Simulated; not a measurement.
# Ba2P2Cu2, HSE06: a self-consistent calculation at fixed positions

Program: an electronic-structure code (development build), plane waves with its own PAW datasets. The cell is a known structure type with other elements put in, at an estimated volume. It was generated, and needn't be a real material.

## Input

Lengths are in Å, energies in eV and positions fractional. Keys for the starting density, mixing and convergence are left out.

```yaml
crystal:
  lattice:
    - [2.167377, 3.754007, 0.0]
    - [-2.167377, 3.754007, 0.0]
    - [0.0, 0.0, 8.511391]
  atoms:
    - { symbol: Ba, position: [0.0, 0.0, 0.0] }
    - { symbol: Ba, position: [0.0, 0.0, 0.5] }
    - { symbol: P, position: [0.3333, 0.3334, 0.25] }
    - { symbol: P, position: [0.6666, 0.6667, 0.75] }
    - { symbol: Cu, position: [0.3333, 0.3334, 0.75], spin: 1.0 }
    - { symbol: Cu, position: [0.6666, 0.6667, 0.25], spin: 1.0 }
kpoints:
  mp_grid: { grid: [3, 3, 1], shift: [0, 0, 0] }
magnetization:
  spin_polarized: true
scf:
  occupations: { method: gaussian, width: 0.0379 }
hamiltonian:
  pseudopotentials: { kind: paw }
  xc: hse06
basis:
  ecutwfc: 420
```

## Result

The hybrid ran on the mesh above. Its free energy and density were then corrected to a 5×5×2 mesh, by adding the change that a PBE run showed between the two meshes.

- Free energy: -26674.3625 eV per cell, -4445.7271 eV per atom (its zero depends on the PAW datasets)
- Valence electrons: 68
- k-points at the start of the run: 4
- Spin: collinear, with every site's spin moment under 0.01 μB

Electrons near each atom are the smooth valence density's integral over a sphere (radii in Å: Ba 1.40, P 1.39, Cu 1.40). The spheres may overlap, only waves up to 11 Å⁻¹ are summed, and the values aren't ionic charges.

| Atom | Electrons |
|---|---|
| Ba 1 | 7.40 |
| Ba 2 | 7.40 |
| P 3 | 4.57 |
| P 4 | 4.57 |
| Cu 5 | 18.52 |
| Cu 6 | 18.52 |

Long-wave Fourier components of the smooth valence density, as the integral over the cell of the density times exp(-iG·r), in electrons:

| h k l | d, Å | Re | Im |
|---|---|---|---|
| 0 0 2 | 4.256 | -28.2 | 0.00 |
| 0 1 0 | 3.754 | -9.00 | 0.01 |
| 1 0 0 | 3.754 | -9.00 | -0.01 |
| 1 1 0 | 3.754 | -8.99 | 0.00 |
| 0 1 1 | 3.435 | 22.6 | -0.01 |
| 0 1 -1 | 3.435 | -22.6 | 0.01 |
| 1 0 1 | 3.435 | 22.6 | 0.01 |
| 1 0 -1 | 3.435 | -22.6 | -0.01 |
| 1 1 1 | 3.435 | -22.6 | 0.00 |
| 1 1 -1 | 3.435 | 22.6 | 0.00 |
| 0 1 2 | 2.815 | 21.8 | 0.00 |
| 0 1 -2 | 2.815 | 21.8 | 0.00 |
| 1 0 2 | 2.815 | 21.8 | 0.00 |
| 1 0 -2 | 2.815 | 21.8 | 0.00 |

This state isn't known to be the ground state.
